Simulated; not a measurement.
# SrSb2O6, PBE: a self-consistent calculation at fixed positions

Program: an electronic-structure code (development build), plane waves with its own PAW datasets. The cell is strained, with displaced atoms. It was generated, and needn't be a real material.

## Input

Lengths are in Å, energies in eV and positions fractional. Keys for the starting density, mixing and convergence are left out.

```yaml
crystal:
  lattice:
    - [2.554112, 4.500489, -0.046013]
    - [-2.555447, 4.50126, 0.047769]
    - [-0.095445, 0.001031, 5.318329]
  atoms:
    - { symbol: Sr, position: [0.036206, 0.977503, 0.994335] }
    - { symbol: Sb, position: [0.28092, 0.369666, 0.500206] }
    - { symbol: Sb, position: [0.671391, 0.69105, 0.494903] }
    - { symbol: O, position: [0.386609, 0.589155, 0.28746] }
    - { symbol: O, position: [0.017568, 0.360966, 0.320084] }
    - { symbol: O, position: [0.599447, 0.986485, 0.304134] }
    - { symbol: O, position: [0.005691, 0.619052, 0.712978] }
    - { symbol: O, position: [0.629222, 0.390845, 0.720755] }
    - { symbol: O, position: [0.3778, 0.987963, 0.696651] }
kpoints:
  mp_grid: { grid: [4, 4, 4], shift: [0.0, 0.0, 0.5] }
magnetization:
  spin_polarized: false
scf:
  occupations: { method: fermi_dirac }
  lower_state_search: "off"
hamiltonian:
  pseudopotentials: { kind: paw }
  xc: pbe
basis:
  ecutwfc: 420
```

## Result

- Free energy: -19914.8889 eV per cell, -2212.7654 eV per atom (its zero depends on the PAW datasets)
- Energy extrapolated to zero smearing: -19914.8889 eV per cell
- Valence electrons: 76
- k-points at the start of the run: 32
- Spin: not polarised

Electrons near each atom are the smooth valence density's integral over a sphere (radii in Å: Sr 1.40, Sb 1.40, O 0.95). The spheres may overlap, only waves up to 11 Å⁻¹ are summed, and the values aren't ionic charges.

| Atom | Electrons |
|---|---|
| Sr 1 | 8.07 |
| Sb 2 | 15.06 |
| Sb 3 | 14.82 |
| O 4 | 5.83 |
| O 5 | 6.03 |
| O 6 | 5.96 |
| O 7 | 5.95 |
| O 8 | 5.68 |
| O 9 | 5.85 |

Long-wave Fourier components of the smooth valence density, as its integral over the cell times exp(-iG·r), in electrons:

| h k l | d, Å | Re | Im |
|---|---|---|---|
| 0 0 1 | 5.316 | -26.3 | 0.40 |
| 1 1 0 | 4.501 | -12.3 | -1.07 |
| 0 1 0 | 4.442 | -10.4 | 2.99 |
| 1 0 0 | 4.441 | -6.31 | -3.58 |
| 0 1 1 | 3.463 | 15.3 | -0.65 |
| 1 0 -1 | 3.462 | 13.1 | -1.11 |
| 1 1 1 | 3.436 | 20.5 | 1.20 |
| 1 1 -1 | 3.434 | 19.4 | -1.18 |
| 1 0 1 | 3.357 | 11.4 | 1.65 |
| 0 1 -1 | 3.357 | 16.4 | -0.58 |
| 0 0 2 | 2.658 | -0.54 | 2.53 |
| 1 2 0 | 2.587 | 5.35 | -5.33 |
| 2 1 0 | 2.587 | 8.59 | 1.36 |
| 1 -1 0 | 2.554 | 7.50 | 4.30 |

This state isn't known to be the ground state.
